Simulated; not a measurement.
# Yb2Hg2, a composed functional: a self-consistent calculation at fixed positions

Program: an electronic-structure code (development build), plane waves with its own PAW datasets. The cell is a known structure type with other elements put in, then strained and with its atoms displaced. It was generated, and needn't be a real material.

## Input

Lengths are in Å, energies in eV and positions fractional. Keys for the starting density, mixing and convergence are left out.

```yaml
crystal:
  lattice:
    - [3.1884, 0.054814, -0.022407]
    - [0.054814, 3.142568, -0.012128]
    - [-0.069089, -0.037395, 9.887104]
  atoms:
    - { symbol: Yb, position: [0.974251, 0.464081, 0.622179] }
    - { symbol: Yb, position: [0.55648, 0.041862, 0.37292] }
    - { symbol: Hg, position: [0.988912, 0.510554, 0.140105] }
    - { symbol: Hg, position: [0.564165, 0.914255, 0.832566] }
kpoints:
  mp_grid: { grid: [6, 6, 2], shift: [0.5, 0.0, 0.0] }
magnetization:
  spin_polarized: false
scf:
  occupations: { method: fermi_dirac }
  lower_state_search: standard
hamiltonian:
  pseudopotentials: { kind: paw }
  xc: { exchange: r2scan, correlation: pbesol }
basis:
  ecutwfc: 500
```

## Result

- Free energy: -55318.7246 eV per cell, -13829.6811 eV per atom (its zero depends on the PAW datasets)
- Energy extrapolated to zero smearing: -55318.6531 eV per cell
- Valence electrons: 88
- k-points at the start of the run: 36
- Spin: not polarised

Electrons near each atom are the smooth valence density's integral over a sphere (radii in Å: Yb 1.40, Hg 1.40). The spheres may overlap, only waves up to 11 Å⁻¹ are summed, and the values aren't ionic charges.

| Atom | Electrons |
|---|---|
| Yb 1 | 22.25 |
| Yb 2 | 22.19 |
| Hg 3 | 18.59 |
| Hg 4 | 18.66 |

Long-wave Fourier components of the smooth valence density, as the integral over the cell of the density times exp(-iG·r), in electrons:

| h k l | d, Å | Re | Im |
|---|---|---|---|
| 0 0 1 | 9.886 | -11.0 | 1.36 |
| 0 0 2 | 4.943 | -11.3 | -2.02 |
| 0 0 3 | 3.295 | -1.07 | -5.57 |
| 1 0 0 | 3.187 | 1.88 | 14.7 |
| 0 1 0 | 3.141 | -1.99 | -0.58 |
| 1 0 -1 | 3.045 | 2.75 | -5.42 |
| 1 0 1 | 3.021 | -0.02 | -0.28 |
| 0 1 -1 | 3.000 | 3.28 | 12.7 |
| 0 1 1 | 2.987 | -7.62 | 5.79 |
| 1 0 -2 | 2.695 | 9.96 | 47.0 |
| 1 0 2 | 2.662 | -1.83 | -51.5 |
| 0 1 -2 | 2.660 | -0.01 | -51.7 |
| 0 1 2 | 2.642 | -7.28 | 45.3 |
| 0 0 4 | 2.471 | -43.3 | -6.95 |

This state isn't known to be the ground state.
